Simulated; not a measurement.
# Sn3Li3Mg3Pd3Sr2As4Cu8, PBE: a self-consistent calculation at fixed positions

Program: an electronic-structure code (development build), plane waves with its own PAW datasets. The cell is a stack of two films. It was generated, and needn't be a real material.

## Input

Lengths are in Å, energies in eV and positions fractional. Keys for the starting density, mixing and convergence are left out.

```yaml
crystal:
  lattice:
    - [4.385263, 0.035783, -0.010502]
    - [2.161641, -3.945191, -0.007871]
    - [-0.065849, 0.018968, 27.573791]
  atoms:
    - { symbol: Sn, position: [0.012019, 0.701234, 0.018063] }
    - { symbol: Sn, position: [0.348575, 0.068495, 0.165098] }
    - { symbol: Sn, position: [0.672381, 0.392182, 0.311515] }
    - { symbol: Li, position: [0.031825, 0.707274, 0.126765] }
    - { symbol: Li, position: [0.354952, 0.050287, 0.271582] }
    - { symbol: Li, position: [0.699167, 0.351563, 0.417689] }
    - { symbol: Mg, position: [0.68811, 0.385389, 0.087121] }
    - { symbol: Mg, position: [0.031373, 0.714144, 0.234354] }
    - { symbol: Mg, position: [0.360423, 0.042329, 0.385306] }
    - { symbol: Pd, position: [0.372338, 0.022665, 0.052999] }
    - { symbol: Pd, position: [0.68037, 0.38279, 0.201541] }
    - { symbol: Pd, position: [0.03757, 0.723768, 0.345986] }
    - { symbol: Sr, position: [0.217967, 0.947182, 0.490983] }
    - { symbol: Sr, position: [0.902939, 0.612588, 0.752775] }
    - { symbol: As, position: [0.201658, 0.944643, 0.686853] }
    - { symbol: As, position: [0.903357, 0.608177, 0.948817] }
    - { symbol: As, position: [0.877512, 0.59367, 0.556405] }
    - { symbol: As, position: [0.52744, 0.270614, 0.818398] }
    - { symbol: Cu, position: [0.241192, 0.913119, 0.605903] }
    - { symbol: Cu, position: [0.873832, 0.600608, 0.864625] }
    - { symbol: Cu, position: [0.878228, 0.60486, 0.63622] }
    - { symbol: Cu, position: [0.563397, 0.273951, 0.903966] }
    - { symbol: Cu, position: [0.553801, 0.267247, 0.568599] }
    - { symbol: Cu, position: [0.211564, 0.93803, 0.83436] }
    - { symbol: Cu, position: [0.561735, 0.273733, 0.665255] }
    - { symbol: Cu, position: [0.199551, 0.946103, 0.932176] }
kpoints:
  mp_grid: { grid: [5, 5, 1], shift: [0.5, 0.0, 0.0] }
magnetization:
  spin_polarized: false
scf:
  occupations: { method: fermi_dirac, width: 0.1363 }
  lower_state_search: "off"
hamiltonian:
  pseudopotentials: { kind: paw }
  xc: pbe
basis:
  ecutwfc: 420
```

## Result

- Free energy: -124894.7973 eV per cell, -4803.6460 eV per atom (its zero depends on the PAW datasets)
- Energy extrapolated to zero smearing: -124894.5627 eV per cell
- Valence electrons: 367
- k-points at the start of the run: 13
- Spin: not polarised

Electrons near each atom are the smooth valence density's integral over a sphere (radii in Å: Sn 1.40, Li 1.40, Mg 1.40, Pd 1.40, Sr 1.40, As 1.40, Cu 1.40). The spheres may overlap, only waves up to 11 Å⁻¹ are summed, and the values aren't ionic charges.

| Atom | Electrons |
|---|---|
| Sn 1 | 12.76 |
| Sn 2 | 12.31 |
| Sn 3 | 12.31 |
| Li 4 | 2.79 |
| Li 5 | 2.79 |
| Li 6 | 2.67 |
| Mg 7 | 8.96 |
| Mg 8 | 8.99 |
| Mg 9 | 9.03 |
| Pd 10 | 17.31 |
| Pd 11 | 17.35 |
| Pd 12 | 17.30 |
| Sr 13 | 8.11 |
| Sr 14 | 8.10 |
| As 15 | 14.18 |
| As 16 | 14.64 |
| As 17 | 14.22 |
| As 18 | 14.10 |
| Cu 19 | 18.57 |
| Cu 20 | 18.49 |
| Cu 21 | 18.64 |
| Cu 22 | 18.44 |
| Cu 23 | 18.43 |
| Cu 24 | 18.44 |
| Cu 25 | 18.42 |
| Cu 26 | 18.44 |

Long-wave Fourier components of the smooth valence density, as its integral over the cell times exp(-iG·r), in electrons:

| h k l | d, Å | Re | Im |
|---|---|---|---|
| 0 0 1 | 27.573 | 20.5 | 53.6 |
| 0 0 2 | 13.787 | 0.12 | -10.0 |
| 0 0 3 | 9.191 | 19.5 | 77.4 |
| 0 0 4 | 6.893 | -73.0 | -14.4 |
| 0 0 5 | 5.515 | 13.8 | -16.2 |
| 0 0 6 | 4.596 | 16.1 | -32.8 |
| 0 1 0 | 3.963 | 3.01 | 5.10 |
| 0 0 7 | 3.939 | -34.1 | -4.16 |
| 0 1 -1 | 3.923 | 8.47 | -6.05 |
| 0 1 1 | 3.922 | 3.91 | 8.88 |
| 1 0 0 | 3.863 | 1.01 | -4.65 |
| 1 0 -1 | 3.828 | -2.70 | -7.26 |
| 1 0 1 | 3.824 | 8.86 | -2.90 |
| 1 1 0 | 3.811 | 6.14 | -4.17 |

This state isn't known to be the ground state.
